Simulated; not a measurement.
# H2K2F8, a composed functional: a self-consistent calculation at fixed positions

Program: an electronic-structure code (development build), plane waves with its own PAW datasets. The cell is a known structure type with other elements put in, at an estimated volume, with no exact symmetry. It was generated, and needn't be a real material.

## Input

Lengths are in Å, energies in eV and positions fractional. Keys for the starting density, mixing and convergence are left out.

```yaml
crystal:
  lattice:
    - [-0.1473807, 5.67037775, -0.07255764]
    - [5.75357632, -0.1473807, 0.02204512]
    - [2.78312756, 2.82722388, -5.23135758]
  atoms:
    - { symbol: H, position: [0.51547, 0.045998, 0.952443] }
    - { symbol: H, position: [0.993505, 0.546385, 0.004897] }
    - { symbol: K, position: [0.694079, 0.707245, 0.516196] }
    - { symbol: K, position: [0.244747, 0.249653, 0.491104] }
    - { symbol: F, position: [0.51319, 0.015565, 0.251021] }
    - { symbol: F, position: [0.052309, 0.209919, 0.242115] }
    - { symbol: F, position: [0.218232, 0.731257, 0.252979] }
    - { symbol: F, position: [0.705353, 0.539276, 0.291229] }
    - { symbol: F, position: [0.965106, 0.746559, 0.753854] }
    - { symbol: F, position: [0.447904, 0.95063, 0.799491] }
    - { symbol: F, position: [0.233108, 0.405293, 0.823507] }
    - { symbol: F, position: [0.805659, 0.269597, 0.771146] }
kpoints:
  mp_grid: { grid: [4, 4, 4], shift: [0.5, 0.5, 0.5] }
magnetization:
  spin_polarized: false
scf:
  occupations: { method: fermi_dirac }
  lower_state_search: "off"
hamiltonian:
  pseudopotentials: { kind: paw }
  xc: { exchange: { b88: 0.89, pbe: 0.11 }, correlation: lyp }
basis:
  ecutwfc: 420
```

## Result

- Free energy: -9590.1855 eV per cell, -799.1821 eV per atom (its zero depends on the PAW datasets)
- Energy extrapolated to zero smearing: -9589.8359 eV per cell
- Valence electrons: 76
- k-points at the start of the run: 32
- Spin: not polarised

Electrons near each atom are the smooth valence density's integral over a sphere (radii in Å: H 0.66, K 1.40, F 0.96). The spheres may overlap, only waves up to 11 Å⁻¹ are summed, and the values aren't ionic charges.

| Atom | Electrons |
|---|---|
| H 1 | 0.35 |
| H 2 | 0.28 |
| K 3 | 8.04 |
| K 4 | 7.93 |
| F 5 | 6.44 |
| F 6 | 6.43 |
| F 7 | 6.41 |
| F 8 | 6.55 |
| F 9 | 6.47 |
| F 10 | 6.49 |
| F 11 | 6.44 |
| F 12 | 6.48 |

Long-wave Fourier components of the smooth valence density, as its integral over the cell times exp(-iG·r), in electrons:

| h k l | d, Å | Re | Im |
|---|---|---|---|
| 0 0 1 | 5.205 | -8.52 | -0.28 |
| 0 1 0 | 5.046 | -0.96 | -0.73 |
| 1 0 1 | 5.028 | -0.77 | -0.06 |
| 0 1 1 | 5.018 | 4.16 | -3.24 |
| 1 0 0 | 4.923 | 0.06 | -2.88 |
| 1 -1 0 | 4.142 | -2.04 | 0.28 |
| 1 1 1 | 3.934 | -4.82 | 2.01 |
| 1 -1 1 | 3.278 | -14.0 | 1.03 |
| 1 -1 -1 | 3.205 | -12.5 | 4.74 |
| 1 1 2 | 3.158 | -7.03 | -2.04 |
| 1 1 0 | 3.119 | -15.1 | -7.56 |
| 1 0 2 | 2.992 | -1.36 | -2.63 |
| 0 1 -1 | 2.979 | 1.05 | -1.02 |
| 0 1 2 | 2.962 | -0.67 | -3.62 |

This state isn't known to be the ground state.
